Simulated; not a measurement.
# Cu, a composed functional: a self-consistent calculation at fixed positions

Program: an electronic-structure code (development build), plane waves with its own PAW datasets. The cell matches entry 7101269 of the Crystallography Open Database, at 0.957 times its volume per atom.

## Input

Lengths are in Å, energies in eV and positions fractional. Keys for the starting density, mixing and convergence are left out.

```yaml
crystal:
  lattice:
    - [0.0, 1.781082, 1.781082]
    - [1.781082, 0.0, 1.781082]
    - [1.781082, 1.781082, 0.0]
  atoms:
    - { symbol: Cu, position: [0.0, 0.0, 0.0] }
kpoints:
  mp_grid: { grid: [5, 5, 5], shift: [0, 0, 0] }
magnetization:
  spin_polarized: false
scf:
  occupations: { method: cold, width: 0.0584 }
hamiltonian:
  pseudopotentials: { kind: paw }
  xc:
    exchange: pbe
    correlation: pbe
    exx: [{ coeff: 0.345, omega: 0.567 }, { coeff: 0.135 }]
basis:
  ecutwfc: 420
```

## Result

The hybrid ran on the mesh above. Its free energy and density were then corrected to a 9×9×9 mesh, by adding the change that a PBE run showed between the two meshes.

- Free energy: -6623.9035 eV per cell, -6623.9035 eV per atom (its zero depends on the PAW datasets)
- Valence electrons: 19
- k-points at the start of the run: 10
- Spin: not polarised

Electrons near each atom are the smooth valence density's integral over a sphere (radii in Å: Cu 1.40). The spheres may overlap, only waves up to 11 Å⁻¹ are summed, and the values aren't ionic charges.

| Atom | Electrons |
|---|---|
| Cu 1 | 18.92 |

Long-wave Fourier components of the smooth valence density, as its integral over the cell times exp(-iG·r), in electrons:

| h k l | d, Å | Re | Im |
|---|---|---|---|
| 0 0 1 | 2.057 | 11.7 | 0.00 |
| 0 1 0 | 2.057 | 11.7 | 0.00 |
| 1 0 0 | 2.057 | 11.7 | 0.00 |
| 1 1 1 | 2.057 | 11.7 | 0.00 |
| 0 1 1 | 1.781 | 10.4 | 0.00 |
| 1 0 1 | 1.781 | 10.4 | 0.00 |
| 1 1 0 | 1.781 | 10.4 | 0.00 |
| 0 1 -1 | 1.259 | 6.82 | 0.00 |
| 1 0 -1 | 1.259 | 6.82 | 0.00 |
| 1 1 2 | 1.259 | 6.82 | 0.00 |
| 1 2 1 | 1.259 | 6.82 | 0.00 |
| 1 -1 0 | 1.259 | 6.82 | 0.00 |
| 2 1 1 | 1.259 | 6.82 | 0.00 |
| 0 1 2 | 1.074 | 5.10 | 0.00 |

This state isn't known to be the ground state.
